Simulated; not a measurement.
# Si3, PBE: a self-consistent calculation at fixed positions

Program: an electronic-structure code (development build), plane waves with its own PAW datasets. The cell is a crystal's, with a point defect. It was generated, and needn't be a real material.

## Input

Lengths are in Å, energies in eV and positions fractional. Keys for the starting density, mixing and convergence are left out.

```yaml
crystal:
  lattice:
    - [-2.803983, -0.008233, 2.726578]
    - [2.731697, 0.029538, 2.654292]
    - [0.03777, 5.57012, 0.021305]
  atoms:
    - { symbol: Si, position: [0.98593, 0.007414, 0.004019] }
    - { symbol: Si, position: [0.469222, 0.492115, 0.495605] }
    - { symbol: Si, position: [0.018225, 0.515499, 0.261947] }
kpoints:
  mp_grid: { grid: [5, 5, 3], shift: [0.0, 0.0, 0.0] }
magnetization:
  spin_polarized: false
scf:
  occupations: { method: fermi_dirac }
  lower_state_search: "off"
hamiltonian:
  pseudopotentials: { kind: paw }
  xc: pbe
basis:
  ecutwfc: 420
```

## Result

- Free energy: -1904.2459 eV per cell, -634.7486 eV per atom (its zero depends on the PAW datasets)
- Energy extrapolated to zero smearing: -1904.2150 eV per cell
- Valence electrons: 12
- k-points at the start of the run: 38
- Spin: not polarised

Electrons near each atom are the smooth valence density's integral over a sphere (radii in Å: Si 1.40). The spheres may overlap, only waves up to 11 Å⁻¹ are summed, and the values aren't ionic charges.

| Atom | Electrons |
|---|---|
| Si 1 | 2.97 |
| Si 2 | 3.05 |
| Si 3 | 3.55 |

Long-wave Fourier components of the smooth valence density, as its integral over the cell times exp(-iG·r), in electrons:

| h k l | d, Å | Re | Im |
|---|---|---|---|
| 0 0 1 | 5.570 | -0.21 | -2.88 |
| 1 0 0 | 3.909 | 1.95 | -0.41 |
| 0 1 0 | 3.807 | -1.85 | 0.01 |
| 1 0 -1 | 3.206 | 2.45 | 1.64 |
| 1 0 1 | 3.194 | 2.07 | -0.93 |
| 0 1 1 | 3.165 | 2.52 | 1.25 |
| 0 1 -1 | 3.121 | 2.18 | -1.22 |
| 0 0 2 | 2.785 | 0.57 | 0.13 |
| 1 -1 0 | 2.767 | 0.74 | 0.25 |
| 1 1 0 | 2.690 | 0.69 | 0.38 |
| 1 -1 -1 | 2.492 | -0.01 | -0.52 |
| 1 -1 1 | 2.465 | 0.07 | 0.40 |
| 1 1 1 | 2.430 | 0.17 | 0.29 |
| 1 1 -1 | 2.414 | -0.09 | -0.50 |

This state isn't known to be the ground state.
